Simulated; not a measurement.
# CrKAs2S7, PBE: a self-consistent calculation at fixed positions

Program: an electronic-structure code (development build), plane waves with its own PAW datasets. The cell is a slab in vacuum. It was generated, and needn't be a real material.

## Input

Lengths are in Å, energies in eV and positions fractional. Keys for the starting density, mixing and convergence are left out.

```yaml
crystal:
  lattice:
    - [6.223255, 0.0, 0.0]
    - [0.25518, -6.417933, 0.0]
    - [0.0, 0.0, 22.3761086]
  atoms:
    - { symbol: Cr, position: [0.444982, 0.026538, 0.4261128] }
    - { symbol: K, position: [0.990077, 0.543258, 0.54298648] }
    - { symbol: As, position: [0.053759, 0.93976, 0.37986945] }
    - { symbol: As, position: [0.579623, 0.141542, 0.56168719] }
    - { symbol: S, position: [0.800587, 0.750552, 0.41239166] }
    - { symbol: S, position: [0.432668, 0.287428, 0.62013055] }
    - { symbol: S, position: [0.459548, 0.86416, 0.52486355] }
    - { symbol: S, position: [0.113332, 0.185386, 0.40783318] }
    - { symbol: S, position: [0.277055, 0.715798, 0.38242696] }
    - { symbol: S, position: [0.588159, 0.320098, 0.47974635] }
    - { symbol: S, position: [0.896883, 0.061866, 0.57123665] }
kpoints:
  mp_grid: { grid: [3, 3, 1], shift: [0.5, 0.0, 0.0] }
magnetization:
  spin_polarized: true
scf:
  occupations: { method: gaussian, width: 0.1951 }
hamiltonian:
  pseudopotentials: { kind: paw }
  xc: pbe
efield:
  axis: 3
  dipole_correction: true
basis:
  ecutwfc: 420
```

## Result

- Free energy: -20938.7191 eV per cell, -1903.5199 eV per atom (its zero depends on the PAW datasets)
- Energy extrapolated to zero smearing: -20938.6645 eV per cell
- Valence electrons: 95
- k-points at the start of the run: 5
- Spin: collinear
- Total spin moment of the cell: about 3.0 μB

Electrons near each atom are the smooth valence density's integral over a sphere (radii in Å: Cr 1.40, K 1.40, As 1.40, S 1.32). The spheres may overlap, only waves up to 11 Å⁻¹ are summed, and the values aren't ionic charges. The spin moments are the program's own, from other spheres that don't overlap.

| Atom | Electrons | Spin moment, μB |
|---|---|---|
| Cr 1 | 13.19 | 2.73 |
| K 2 | 7.80 | 0.00 |
| As 3 | 15.51 | 0.02 |
| As 4 | 15.49 | 0.01 |
| S 5 | 5.28 | -0.01 |
| S 6 | 5.82 | -0.02 |
| S 7 | 5.38 | -0.08 |
| S 8 | 6.20 | 0.00 |
| S 9 | 5.57 | -0.01 |
| S 10 | 5.39 | -0.04 |
| S 11 | 5.44 | -0.08 |

Long-wave Fourier components of the smooth valence density, as its integral over the cell times exp(-iG·r), in electrons:

| h k l | d, Å | Re | Im |
|---|---|---|---|
| 0 0 1 | 22.376 | -81.2 | -11.9 |
| 0 0 2 | 11.188 | 46.6 | 16.1 |
| 0 0 3 | 7.459 | -7.39 | -9.90 |
| 0 1 0 | 6.418 | 31.6 | -7.72 |
| 1 0 0 | 6.218 | -8.51 | -2.74 |
| 0 1 1 | 6.169 | -13.8 | -3.08 |
| 0 1 -1 | 6.169 | -38.5 | 18.8 |
| 1 0 1 | 5.991 | 0.35 | -9.33 |
| 1 0 -1 | 5.991 | 19.0 | 9.84 |
| 0 0 4 | 5.594 | -21.0 | -3.63 |
| 0 1 2 | 5.567 | -5.91 | 8.44 |
| 0 1 -2 | 5.567 | 30.4 | -24.1 |
| 1 0 2 | 5.435 | 2.73 | 18.2 |
| 1 0 -2 | 5.435 | -26.8 | -7.39 |

This state isn't known to be the ground state.
